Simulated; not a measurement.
# Be4B2, PBEsol: a self-consistent calculation at fixed positions

Program: an electronic-structure code (development build), plane waves with its own PAW datasets. The cell is strained, with displaced atoms. It was generated, and needn't be a real material.

## Input

Lengths are in Å, energies in eV and positions fractional. Keys for the starting density, mixing and convergence are left out.

```yaml
crystal:
  lattice:
    - [-4.659621, 2.640139, 2.332479]
    - [2.332971, 0.044469, 2.294333]
    - [2.29072, 2.475239, 0.08672]
  atoms:
    - { symbol: Be, position: [0.134097, 0.455742, 0.311805] }
    - { symbol: Be, position: [0.637037, 0.90265, 0.814051] }
    - { symbol: Be, position: [0.356331, 0.034645, 0.181236] }
    - { symbol: Be, position: [0.882578, 0.64351, 0.589641] }
    - { symbol: B, position: [0.005664, 0.966187, 0.002808] }
    - { symbol: B, position: [0.521804, 0.554127, 0.451516] }
kpoints:
  mp_grid: { grid: [3, 7, 6], shift: [0.0, 0.5, 0.0] }
magnetization:
  spin_polarized: false
scf:
  occupations: { method: fermi_dirac }
  lower_state_search: "off"
hamiltonian:
  pseudopotentials: { kind: paw }
  xc: pbesol
basis:
  ecutwfc: 420
```

## Result

- Free energy: -664.9226 eV per cell, -110.8204 eV per atom (its zero depends on the PAW datasets)
- Energy extrapolated to zero smearing: -664.8969 eV per cell
- Valence electrons: 14
- k-points at the start of the run: 64
- Spin: not polarised

Electrons near each atom are the smooth valence density's integral over a sphere (radii in Å: Be 1.31, B 1.15). The spheres may overlap, only waves up to 11 Å⁻¹ are summed, and the values aren't ionic charges.

| Atom | Electrons |
|---|---|
| Be 1 | 2.50 |
| Be 2 | 2.30 |
| Be 3 | 2.42 |
| Be 4 | 2.38 |
| B 5 | 3.01 |
| B 6 | 2.91 |

Long-wave Fourier components of the smooth valence density, as its integral over the cell times exp(-iG·r), in electrons:

| h k l | d, Å | Re | Im |
|---|---|---|---|
| 1 0 0 | 5.591 | 0.23 | 0.11 |
| 0 0 1 | 2.891 | -0.15 | -0.72 |
| 1 -1 -1 | 2.818 | 0.10 | -0.38 |
| 2 0 0 | 2.795 | 2.26 | -0.47 |
| 0 1 1 | 2.772 | 2.63 | 0.20 |
| 0 1 0 | 2.746 | 0.14 | 1.24 |
| 1 -1 0 | 2.704 | 1.77 | -0.08 |
| 1 0 -1 | 2.641 | 2.66 | -0.53 |
| 1 0 1 | 2.501 | 0.76 | -0.12 |
| 2 -1 -1 | 2.320 | 0.73 | -0.31 |
| 1 1 0 | 2.279 | 0.84 | -0.16 |
| 1 1 1 | 2.245 | 0.10 | 0.14 |
| 2 -1 0 | 2.210 | 0.02 | -0.24 |
| 2 0 -1 | 2.080 | 0.00 | 0.22 |

This state isn't known to be the ground state.
